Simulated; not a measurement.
# In2O4H2, PBEsol: a self-consistent calculation at fixed positions

Program: an electronic-structure code (development build), plane waves with its own PAW datasets. The cell is a known structure type with other elements put in, at an estimated volume. It was generated, and needn't be a real material.

## Input

Lengths are in Å, energies in eV and positions fractional. Keys for the starting density, mixing and convergence are left out.

```yaml
crystal:
  lattice:
    - [5.088355, 0.0, 0.0]
    - [0.0, 4.558552, 0.0]
    - [0.0, 0.0, 3.057137]
  atoms:
    - { symbol: In, position: [0.0, 0.27452, 0.0] }
    - { symbol: In, position: [0.5, 0.72548, 0.5] }
    - { symbol: O, position: [0.342, 0.4985, 0.0] }
    - { symbol: O, position: [0.842, 0.5015, 0.5] }
    - { symbol: O, position: [0.64559, 0.99916, 0.0] }
    - { symbol: O, position: [0.14559, 0.00084, 0.5] }
    - { symbol: H, position: [0.527874, 0.18762, 0.0] }
    - { symbol: H, position: [0.027874, 0.81238, 0.5] }
kpoints:
  mp_grid: { grid: [4, 4, 6], shift: [0.5, 0.0, 0.0] }
magnetization:
  spin_polarized: false
scf:
  occupations: { method: fermi_dirac, width: 0.0499 }
  lower_state_search: "off"
hamiltonian:
  pseudopotentials: { kind: paw }
  xc: pbesol
basis:
  ecutwfc: 420
```

## Result

- Free energy: -13325.7183 eV per cell, -1665.7148 eV per atom (its zero depends on the PAW datasets)
- Energy extrapolated to zero smearing: -13325.7183 eV per cell
- Valence electrons: 52
- k-points at the start of the run: 24
- Spin: not polarised

Electrons near each atom are the smooth valence density's integral over a sphere (radii in Å: In 1.40, O 0.95, H 0.66). The spheres may overlap, only waves up to 11 Å⁻¹ are summed, and the values aren't ionic charges.

| Atom | Electrons |
|---|---|
| In 1 | 12.16 |
| In 2 | 12.16 |
| O 3 | 5.81 |
| O 4 | 5.81 |
| O 5 | 5.87 |
| O 6 | 5.87 |
| H 7 | 0.89 |
| H 8 | 0.89 |

Long-wave Fourier components of the smooth valence density, as its integral over the cell times exp(-iG·r), in electrons:

| h k l | d, Å | Re | Im |
|---|---|---|---|
| 0 1 0 | 4.559 | -2.58 | 0.00 |
| 1 1 0 | 3.395 | 0.11 | -15.3 |
| 1 -1 0 | 3.395 | -0.11 | 15.3 |
| 1 0 1 | 2.620 | 3.01 | -0.29 |
| 1 0 -1 | 2.620 | 3.01 | -0.29 |
| 2 0 0 | 2.544 | 8.53 | -0.67 |
| 0 1 1 | 2.539 | 0.00 | -13.6 |
| 0 1 -1 | 2.539 | 0.00 | -13.6 |
| 0 2 0 | 2.279 | 2.88 | 0.00 |
| 1 1 1 | 2.272 | -2.48 | 11.7 |
| 1 1 -1 | 2.272 | -2.48 | 11.7 |
| 1 -1 1 | 2.272 | -2.48 | 11.7 |
| 1 -1 -1 | 2.272 | -2.48 | 11.7 |
| 2 1 0 | 2.222 | -0.41 | -13.2 |

This state isn't known to be the ground state.
